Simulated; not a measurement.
# Zn6Ge3La2, a composed functional: a self-consistent calculation at fixed positions

Program: an electronic-structure code (development build), plane waves with its own PAW datasets. The cell is strained, with displaced atoms. It was generated, and needn't be a real material.

## Input

Lengths are in Å, energies in eV and positions fractional. Keys for the starting density, mixing and convergence are left out.

```yaml
crystal:
  lattice:
    - [7.793768, 0.002461, -0.054599]
    - [-3.894753, 6.605104, 0.326305]
    - [-0.02939, 0.185852, 4.237]
  atoms:
    - { symbol: Zn, position: [0.181153, 0.988192, 0.03083] }
    - { symbol: Zn, position: [0.83678, 0.811963, 0.016908] }
    - { symbol: Zn, position: [0.991992, 0.193053, 0.0179] }
    - { symbol: Ge, position: [0.387714, 0.016437, 0.481059] }
    - { symbol: Ge, position: [0.630641, 0.646994, 0.530939] }
    - { symbol: Ge, position: [0.001409, 0.383221, 0.502659] }
    - { symbol: La, position: [0.315585, 0.651219, 0.982574] }
    - { symbol: La, position: [0.679724, 0.340524, 0.012284] }
    - { symbol: Zn, position: [0.696769, 0.003576, 0.51282] }
    - { symbol: Zn, position: [0.290796, 0.286608, 0.500725] }
    - { symbol: Zn, position: [0.013844, 0.70671, 0.495774] }
kpoints:
  mp_grid: { grid: [3, 3, 4], shift: [0.5, 0.0, 0.0] }
magnetization:
  spin_polarized: false
scf:
  occupations: { method: fermi_dirac }
  lower_state_search: "off"
hamiltonian:
  pseudopotentials: { kind: paw }
  xc: { exchange: r2scan, correlation: pbe }
basis:
  ecutwfc: 500
```

## Result

- Free energy: -45390.2240 eV per cell, -4126.3840 eV per atom (its zero depends on the PAW datasets)
- Energy extrapolated to zero smearing: -45390.1969 eV per cell
- Valence electrons: 136
- k-points at the start of the run: 19
- Spin: not polarised

Electrons near each atom are the smooth valence density's integral over a sphere (radii in Å: Zn 1.40, Ge 1.40, La 1.40). The spheres may overlap, only waves up to 11 Å⁻¹ are summed, and the values aren't ionic charges.

| Atom | Electrons |
|---|---|
| Zn 1 | 11.46 |
| Zn 2 | 11.48 |
| Zn 3 | 11.43 |
| Ge 4 | 13.21 |
| Ge 5 | 13.13 |
| Ge 6 | 13.24 |
| La 7 | 8.22 |
| La 8 | 8.21 |
| Zn 9 | 11.30 |
| Zn 10 | 11.17 |
| Zn 11 | 11.32 |

Long-wave Fourier components of the smooth valence density, as its integral over the cell times exp(-iG·r), in electrons:

| h k l | d, Å | Re | Im |
|---|---|---|---|
| 1 0 0 | 6.712 | 13.1 | -0.37 |
| 1 -1 0 | 6.703 | 6.79 | -0.99 |
| 0 1 0 | 6.587 | 10.4 | 0.40 |
| 0 0 1 | 4.224 | -21.7 | -2.23 |
| 2 -1 0 | 3.897 | -16.7 | 11.8 |
| 1 1 0 | 3.828 | -18.4 | -10.5 |
| 1 -2 0 | 3.823 | -15.9 | -18.3 |
| 0 1 1 | 3.709 | 6.94 | -3.99 |
| 1 -1 -1 | 3.670 | 15.6 | -2.20 |
| 1 0 1 | 3.630 | 11.5 | -2.76 |
| 1 0 -1 | 3.522 | 17.1 | 3.49 |
| 1 -1 1 | 3.485 | 7.97 | -0.77 |
| 0 1 -1 | 3.420 | 11.2 | 4.96 |
| 2 0 0 | 3.356 | -1.98 | -1.18 |

This state isn't known to be the ground state.
